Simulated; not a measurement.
# Mg3La, PBE: a self-consistent calculation at fixed positions

Program: an electronic-structure code (development build), plane waves with its own PAW datasets. The cell matches entry 1522791 of the Crystallography Open Database, at 0.972 times its volume per atom.

## Input

Lengths are in Å, energies in eV and positions fractional. Keys for the starting density, mixing and convergence are left out.

```yaml
crystal:
  lattice:
    - [0.0, 3.711598, 3.711598]
    - [3.711598, 0.0, 3.711598]
    - [3.711598, 3.711598, 0.0]
  atoms:
    - { symbol: Mg, position: [0.5, 0.5, 0.5] }
    - { symbol: La, position: [0.0, 0.0, 0.0] }
    - { symbol: Mg, position: [0.25, 0.25, 0.25] }
    - { symbol: Mg, position: [0.75, 0.75, 0.75] }
kpoints:
  mp_grid: { grid: [4, 4, 4], shift: [0.0, 0.0, 0.0] }
magnetization:
  spin_polarized: false
scf:
  occupations: { method: fermi_dirac }
  lower_state_search: "off"
hamiltonian:
  pseudopotentials: { kind: paw }
  xc: pbe
basis:
  ecutwfc: 420
```

## Result

- Free energy: -12022.0468 eV per cell, -3005.5117 eV per atom (its zero depends on the PAW datasets)
- Energy extrapolated to zero smearing: -12022.0181 eV per cell
- Valence electrons: 41
- k-points at the start of the run: 8
- Spin: not polarised

Electrons near each atom are the smooth valence density's integral over a sphere (radii in Å: Mg 1.40, La 1.40). The spheres may overlap, only waves up to 11 Å⁻¹ are summed, and the values aren't ionic charges.

| Atom | Electrons |
|---|---|
| Mg 1 | 8.86 |
| La 2 | 8.30 |
| Mg 3 | 8.97 |
| Mg 4 | 8.97 |

Long-wave Fourier components of the smooth valence density, as its integral over the cell times exp(-iG·r), in electrons:

| h k l | d, Å | Re | Im |
|---|---|---|---|
| 0 1 0 | 4.286 | -1.82 | 0.00 |
| 1 0 0 | 4.286 | -1.82 | 0.00 |
| 0 0 1 | 4.286 | -1.82 | 0.00 |
| 1 1 1 | 4.286 | -1.82 | 0.00 |
| 1 1 0 | 3.712 | -2.35 | 0.00 |
| 0 1 1 | 3.712 | -2.35 | 0.00 |
| 1 0 1 | 3.712 | -2.35 | 0.00 |
| 1 -1 0 | 2.624 | 22.9 | 0.00 |
| 1 2 1 | 2.624 | 22.9 | 0.00 |
| 2 1 1 | 2.624 | 22.9 | 0.00 |
| 0 1 -1 | 2.624 | 22.9 | 0.00 |
| 1 0 -1 | 2.624 | 22.9 | 0.00 |
| 1 1 2 | 2.624 | 22.9 | 0.00 |
| 0 2 1 | 2.238 | -4.00 | 0.00 |

This state isn't known to be the ground state.
